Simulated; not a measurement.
# Cu2Ag2Se2, PBE +U: a self-consistent calculation at fixed positions

Program: an electronic-structure code (development build), plane waves with its own PAW datasets. The cell matches entry 9008069 of the Crystallography Open Database, at 0.997 times its volume per atom.

## Input

Lengths are in Å, energies in eV and positions fractional. Keys for the starting density, mixing and convergence are left out.

```yaml
crystal:
  lattice:
    - [4.100848, 0.0, 0.0]
    - [0.0, 4.065883, 0.0]
    - [0.0, 0.0, 6.303618]
  atoms:
    - { symbol: Cu, position: [0.25, 0.75, 0.105] }
    - { symbol: Cu, position: [0.75, 0.25, 0.895] }
    - { symbol: Ag, position: [0.25, 0.25, 0.449] }
    - { symbol: Ag, position: [0.75, 0.75, 0.551] }
    - { symbol: Se, position: [0.25, 0.25, 0.873] }
    - { symbol: Se, position: [0.75, 0.75, 0.127] }
kpoints:
  mp_grid: { grid: [5, 5, 3], shift: [0.0, 0.5, 0.0] }
magnetization:
  spin_polarized: false
scf:
  occupations: { method: fermi_dirac }
hamiltonian:
  pseudopotentials: { kind: paw }
  xc: pbe
  hubbard:
    projectors: atomic
    sites: [{ species: Cu, l: d, u_eff: 1.31 }]
    double_counting: amf
basis:
  ecutwfc: 420
```

## Result

- Free energy: -39366.0771 eV per cell, -6561.0128 eV per atom (its zero depends on the PAW datasets)
- Energy extrapolated to zero smearing: -39366.0433 eV per cell
- Valence electrons: 108
- k-points at the start of the run: 18
- Spin: not polarised

Electrons near each atom are the smooth valence density's integral over a sphere (radii in Å: Cu 1.40, Ag 1.40, Se 1.40). The spheres may overlap, only waves up to 11 Å⁻¹ are summed, and the values aren't ionic charges.

| Atom | Electrons |
|---|---|
| Cu 1 | 19.39 |
| Cu 2 | 19.39 |
| Ag 3 | 17.91 |
| Ag 4 | 17.91 |
| Se 5 | 15.71 |
| Se 6 | 15.71 |

Eigenvalues of the Hubbard occupation matrices (for one spin):

- Cu 1 3d: 0.95 0.99 0.99 0.99 0.99
- Cu 2 3d: 0.95 0.99 0.99 0.99 0.99

Long-wave Fourier components of the smooth valence density, as the integral over the cell of the density times exp(-iG·r), in electrons:

| h k l | d, Å | Re | Im |
|---|---|---|---|
| 0 0 1 | 6.304 | 15.7 | 0.00 |
| 1 0 1 | 3.438 | -10.6 | 0.00 |
| 1 0 -1 | 3.438 | 10.6 | 0.00 |
| 0 1 1 | 3.417 | 27.0 | 0.00 |
| 0 1 -1 | 3.417 | -27.0 | 0.00 |
| 0 0 2 | 3.152 | 27.8 | 0.00 |
| 1 1 0 | 2.887 | -17.1 | 0.00 |
| 1 -1 0 | 2.887 | 17.1 | 0.00 |
| 1 1 1 | 2.625 | 29.2 | 0.00 |
| 1 1 -1 | 2.625 | 29.2 | 0.00 |
| 1 -1 1 | 2.625 | -29.2 | 0.00 |
| 1 -1 -1 | 2.625 | -29.2 | 0.00 |
| 1 0 2 | 2.499 | 6.37 | 0.00 |
| 1 0 -2 | 2.499 | -6.37 | 0.00 |

This state isn't known to be the ground state.
